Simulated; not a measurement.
# GdAu3B, a composed functional: a self-consistent calculation at fixed positions

Program: an electronic-structure code (development build), plane waves with its own PAW datasets. The cell is a known structure type with other elements put in, then strained and with its atoms displaced. It was generated, and needn't be a real material.

## Input

Lengths are in Å, energies in eV and positions fractional. Keys for the starting density, mixing and convergence are left out.

```yaml
crystal:
  lattice:
    - [4.520784, 0.059408, -0.032669]
    - [0.059408, 4.407191, 0.022447]
    - [-0.032669, 0.022447, 4.409131]
  atoms:
    - { symbol: Gd, position: [0.014563, 0.989587, 0.996977] }
    - { symbol: Au, position: [0.023755, 0.486875, 0.513227] }
    - { symbol: Au, position: [0.519856, 0.993819, 0.469332] }
    - { symbol: Au, position: [0.495981, 0.488525, 0.9934] }
    - { symbol: B, position: [0.503491, 0.491481, 0.504096] }
kpoints:
  mp_grid: { grid: [4, 4, 4], shift: [0.0, 0.0, 0.5] }
magnetization:
  spin_polarized: false
scf:
  occupations: { method: gaussian, width: 0.0262 }
  lower_state_search: "off"
hamiltonian:
  pseudopotentials: { kind: paw }
  xc: { exchange: { rpbe: 0.64, pbe: 0.36 }, correlation: pbe }
basis:
  ecutwfc: 420
```

## Result

- Free energy: -48964.8398 eV per cell, -9792.9680 eV per atom (its zero depends on the PAW datasets)
- Energy extrapolated to zero smearing: -48964.8377 eV per cell
- Valence electrons: 78
- k-points at the start of the run: 32
- Spin: not polarised

Electrons near each atom are the smooth valence density's integral over a sphere (radii in Å: Gd 1.40, Au 1.40, B 1.15). The spheres may overlap, only waves up to 11 Å⁻¹ are summed, and the values aren't ionic charges.

| Atom | Electrons |
|---|---|
| Gd 1 | 15.86 |
| Au 2 | 17.99 |
| Au 3 | 18.02 |
| Au 4 | 18.03 |
| B 5 | 3.05 |

Long-wave Fourier components of the smooth valence density, as its integral over the cell times exp(-iG·r), in electrons:

| h k l | d, Å | Re | Im |
|---|---|---|---|
| 1 0 0 | 4.519 | -3.69 | -1.96 |
| 0 0 1 | 4.409 | -3.20 | -0.69 |
| 0 1 0 | 4.406 | -3.49 | -0.96 |
| 1 1 0 | 3.198 | 0.22 | 2.85 |
| 1 0 -1 | 3.179 | -0.44 | -4.05 |
| 0 1 1 | 3.133 | 0.57 | -3.24 |
| 1 0 1 | 3.133 | 0.49 | 1.95 |
| 1 -1 0 | 3.113 | 0.51 | 2.39 |
| 0 1 -1 | 3.100 | 0.16 | 4.11 |
| 1 1 -1 | 2.592 | 38.1 | -2.55 |
| 1 1 1 | 2.585 | 38.1 | 0.89 |
| 1 -1 -1 | 2.564 | 37.1 | -7.41 |
| 1 -1 1 | 2.522 | 36.8 | -3.93 |
| 2 0 0 | 2.260 | 33.3 | -5.63 |

This state isn't known to be the ground state.
